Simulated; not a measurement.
# HK3F6, PBE: a self-consistent calculation at fixed positions

Program: an electronic-structure code (development build), plane waves with its own PAW datasets. The cell is a known structure type with other elements put in, then strained and with its atoms displaced. It was generated, and needn't be a real material.

## Input

Lengths are in Å, energies in eV and positions fractional. Keys for the starting density, mixing and convergence are left out.

```yaml
crystal:
  lattice:
    - [0.011568, 4.271506, 4.362935]
    - [4.242896, -0.071492, 4.445995]
    - [4.111664, 4.223334, 0.05974]
  atoms:
    - { symbol: H, position: [0.003549, 0.990246, 0.994859] }
    - { symbol: K, position: [0.253459, 0.244166, 0.24944] }
    - { symbol: K, position: [0.75239, 0.749992, 0.753192] }
    - { symbol: K, position: [0.495419, 0.497144, 0.497296] }
    - { symbol: F, position: [0.795362, 0.199427, 0.196339] }
    - { symbol: F, position: [0.196976, 0.801708, 0.198863] }
    - { symbol: F, position: [0.197436, 0.801499, 0.796091] }
    - { symbol: F, position: [0.799819, 0.207013, 0.787652] }
    - { symbol: F, position: [0.201744, 0.205564, 0.797804] }
    - { symbol: F, position: [0.797529, 0.796626, 0.205465] }
kpoints:
  mp_grid: { grid: [4, 4, 4], shift: [0.5, 0.5, 0.0] }
magnetization:
  spin_polarized: false
scf:
  occupations: { method: fermi_dirac }
  lower_state_search: "off"
hamiltonian:
  pseudopotentials: { kind: paw }
  xc: pbe
basis:
  ecutwfc: 420
```

## Result

- Free energy: -9478.5126 eV per cell, -947.8513 eV per atom (its zero depends on the PAW datasets)
- Energy extrapolated to zero smearing: -9478.2710 eV per cell
- Valence electrons: 70
- k-points at the start of the run: 32
- Spin: not polarised

Electrons near each atom are the smooth valence density's integral over a sphere (radii in Å: H 0.66, K 1.40, F 0.96). The spheres may overlap, only waves up to 11 Å⁻¹ are summed, and the values aren't ionic charges.

| Atom | Electrons |
|---|---|
| H 1 | 0.32 |
| K 2 | 7.79 |
| K 3 | 7.79 |
| K 4 | 7.92 |
| F 5 | 6.55 |
| F 6 | 6.55 |
| F 7 | 6.56 |
| F 8 | 6.55 |
| F 9 | 6.55 |
| F 10 | 6.56 |

Long-wave Fourier components of the smooth valence density, as its integral over the cell times exp(-iG·r), in electrons:

| h k l | d, Å | Re | Im |
|---|---|---|---|
| 0 1 0 | 5.046 | 5.49 | -0.22 |
| 1 1 1 | 4.933 | 5.16 | -0.16 |
| 1 0 0 | 4.918 | 5.53 | -0.08 |
| 0 0 1 | 4.841 | 5.11 | 0.12 |
| 1 1 0 | 4.373 | 8.81 | 0.41 |
| 1 0 1 | 4.282 | 8.94 | 0.59 |
| 0 1 1 | 4.168 | 9.17 | -0.08 |
| 1 2 1 | 3.069 | 8.83 | 0.41 |
| 0 1 -1 | 3.067 | 8.35 | 0.61 |
| 2 1 1 | 3.052 | 8.67 | 0.76 |
| 1 -1 0 | 3.030 | 8.84 | -0.82 |
| 1 0 -1 | 2.968 | 8.34 | -0.53 |
| 1 1 2 | 2.946 | 8.38 | -1.18 |
| 1 2 0 | 2.656 | -6.22 | -0.23 |

This state isn't known to be the ground state.
